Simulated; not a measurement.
# Sb8Sr4Zn3, r2SCAN: a self-consistent calculation at fixed positions

Program: an electronic-structure code (development build), plane waves with its own PAW datasets. The cell is a crystal's, with a point defect. It was generated, and needn't be a real material.

## Input

Lengths are in Å, energies in eV and positions fractional. Keys for the starting density, mixing and convergence are left out.

```yaml
crystal:
  lattice:
    - [22.194752, -0.077315, -0.040509]
    - [-0.014658, 4.195398, 0.007402]
    - [-0.007838, 0.007554, 4.359912]
  atoms:
    - { symbol: Sb, position: [0.321293, 0.229333, 0.733904] }
    - { symbol: Sb, position: [0.177592, 0.76376, 0.224311] }
    - { symbol: Sb, position: [0.822462, 0.270523, 0.773554] }
    - { symbol: Sb, position: [0.668833, 0.737022, 0.283509] }
    - { symbol: Sb, position: [0.999464, 0.286098, 0.233695] }
    - { symbol: Sb, position: [0.49367, 0.728751, 0.728137] }
    - { symbol: Sb, position: [0.499763, 0.234999, 0.284032] }
    - { symbol: Sb, position: [0.001707, 0.760826, 0.789402] }
    - { symbol: Sr, position: [0.113477, 0.26275, 0.780986] }
    - { symbol: Sr, position: [0.386043, 0.725989, 0.208903] }
    - { symbol: Sr, position: [0.611909, 0.24674, 0.789755] }
    - { symbol: Sr, position: [0.885462, 0.753836, 0.261695] }
    - { symbol: Zn, position: [0.249891, 0.245145, 0.206401] }
    - { symbol: Zn, position: [0.254177, 0.755651, 0.744599] }
    - { symbol: Zn, position: [0.754547, 0.757, 0.747673] }
kpoints:
  mp_grid: { grid: [1, 4, 4], shift: [0.5, 0.0, 0.5] }
magnetization:
  spin_polarized: false
scf:
  occupations: { method: gaussian, width: 0.0299 }
  lower_state_search: "off"
hamiltonian:
  pseudopotentials: { kind: paw }
  xc: r2scan
basis:
  ecutwfc: 500
```

## Result

- Free energy: -76198.7968 eV per cell, -5079.9198 eV per atom (its zero depends on the PAW datasets)
- Energy extrapolated to zero smearing: -76198.7939 eV per cell
- Valence electrons: 196
- k-points at the start of the run: 8
- Spin: not polarised

Electrons near each atom are the smooth valence density's integral over a sphere (radii in Å: Sb 1.40, Sr 1.40, Zn 1.40). The spheres may overlap, only waves up to 11 Å⁻¹ are summed, and the values aren't ionic charges.

| Atom | Electrons |
|---|---|
| Sb 1 | 13.40 |
| Sb 2 | 13.34 |
| Sb 3 | 13.24 |
| Sb 4 | 13.11 |
| Sb 5 | 13.21 |
| Sb 6 | 13.22 |
| Sb 7 | 13.21 |
| Sb 8 | 13.22 |
| Sr 9 | 8.10 |
| Sr 10 | 8.10 |
| Sr 11 | 8.09 |
| Sr 12 | 8.08 |
| Zn 13 | 11.37 |
| Zn 14 | 11.39 |
| Zn 15 | 11.24 |

Long-wave Fourier components of the smooth valence density, as its integral over the cell times exp(-iG·r), in electrons:

| h k l | d, Å | Re | Im |
|---|---|---|---|
| 1 0 0 | 22.194 | -0.66 | -13.0 |
| 2 0 0 | 11.097 | -6.25 | 1.25 |
| 3 0 0 | 7.398 | -0.08 | 11.7 |
| 4 0 0 | 5.549 | 38.0 | -2.19 |
| 5 0 0 | 4.439 | 2.66 | -15.0 |
| 0 0 1 | 4.360 | 6.28 | 10.2 |
| 1 0 -1 | 4.281 | 18.1 | -4.84 |
| 1 0 1 | 4.275 | 0.32 | -4.81 |
| 0 1 0 | 4.195 | -2.23 | 9.94 |
| 1 -1 0 | 4.128 | 7.55 | -3.12 |
| 1 1 0 | 4.117 | -10.2 | -3.45 |
| 2 0 -1 | 4.063 | 10.9 | 10.3 |
| 2 0 1 | 4.053 | -14.4 | -12.0 |
| 2 -1 0 | 3.933 | -12.7 | 8.02 |

This state isn't known to be the ground state.
